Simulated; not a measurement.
# Fe2As2F8, r2SCAN +U: a self-consistent calculation at fixed positions

Program: an electronic-structure code (development build), plane waves with its own PAW datasets. The cell is a known structure type with other elements put in, at an estimated volume. It was generated, and needn't be a real material.

## Input

Lengths are in Å, energies in eV and positions fractional. Keys for the starting density, mixing and convergence are left out.

```yaml
crystal:
  lattice:
    - [0.0, 0.0, 6.91408554]
    - [5.10226136, 0.0, 0.0]
    - [0.0, 5.10226136, 0.0]
  atoms:
    - { symbol: Fe, position: [0.0, 0.0, 0.0] }
    - { symbol: Fe, position: [0.5, 0.5, 0.5] }
    - { symbol: As, position: [0.25, 0.5, 0.0] }
    - { symbol: As, position: [0.75, 0.0, 0.5] }
    - { symbol: F, position: [0.118, 0.232, 0.271] }
    - { symbol: F, position: [0.618, 0.732, 0.771] }
    - { symbol: F, position: [0.382, 0.771, 0.268] }
    - { symbol: F, position: [0.882, 0.271, 0.768] }
    - { symbol: F, position: [0.118, 0.768, 0.729] }
    - { symbol: F, position: [0.618, 0.268, 0.229] }
    - { symbol: F, position: [0.382, 0.229, 0.732] }
    - { symbol: F, position: [0.882, 0.729, 0.232] }
kpoints:
  mp_grid: { grid: [3, 4, 4], shift: [0.0, 0.5, 0.5] }
magnetization:
  spin_polarized: true
scf:
  occupations: { method: fermi_dirac }
hamiltonian:
  pseudopotentials: { kind: paw }
  xc: r2scan
  hubbard:
    projectors: all-electron-ortho-atomic
    sites: [{ species: Fe, l: d, u_eff: 4.83 }]
basis:
  ecutwfc: 500
```

## Result

- Free energy: -25172.2331 eV per cell, -2097.6861 eV per atom (its zero depends on the PAW datasets)
- Energy extrapolated to zero smearing: -25172.2270 eV per cell
- Valence electrons: 118
- k-points at the start of the run: 8
- Spin: collinear
- Total spin moment of the cell: about 6.0 μB

Electrons near each atom are the smooth valence density's integral over a sphere (radii in Å: Fe 1.40, As 1.40, F 0.96). The spheres may overlap, only waves up to 11 Å⁻¹ are summed, and the values aren't ionic charges. The spin moments are the program's own, from other spheres that don't overlap.

| Atom | Electrons | Spin moment, μB |
|---|---|---|
| Fe 1 | 15.35 | 3.42 |
| Fe 2 | 15.35 | 3.42 |
| As 3 | 13.60 | -0.29 |
| As 4 | 13.60 | -0.29 |
| F 5 | 6.69 | -0.01 |
| F 6 | 6.69 | -0.01 |
| F 7 | 6.69 | -0.01 |
| F 8 | 6.69 | -0.01 |
| F 9 | 6.69 | -0.01 |
| F 10 | 6.69 | -0.01 |
| F 11 | 6.69 | -0.01 |
| F 12 | 6.69 | -0.01 |

Long-wave Fourier components of the smooth valence density, as its integral over the cell times exp(-iG·r), in electrons:

| h k l | d, Å | Re | Im |
|---|---|---|---|
| 1 0 1 | 4.105 | 25.2 | -18.9 |
| 1 0 -1 | 4.105 | 25.2 | -18.9 |
| 1 1 0 | 4.105 | 25.2 | 18.9 |
| 1 -1 0 | 4.105 | 25.2 | 18.9 |
| 0 1 1 | 3.608 | 1.84 | 0.00 |
| 0 1 -1 | 3.608 | 1.84 | 0.00 |
| 2 0 0 | 3.457 | 6.99 | 0.00 |
| 0 0 2 | 2.551 | 0.15 | 0.00 |
| 0 2 0 | 2.551 | 0.15 | 0.00 |
| 2 1 1 | 2.496 | 37.5 | 38.4 |
| 2 1 -1 | 2.496 | 37.5 | -38.4 |
| 2 -1 1 | 2.496 | 37.5 | -38.4 |
| 2 -1 -1 | 2.496 | 37.5 | 38.4 |
| 1 1 2 | 2.167 | 24.6 | 18.2 |

This state isn't known to be the ground state.
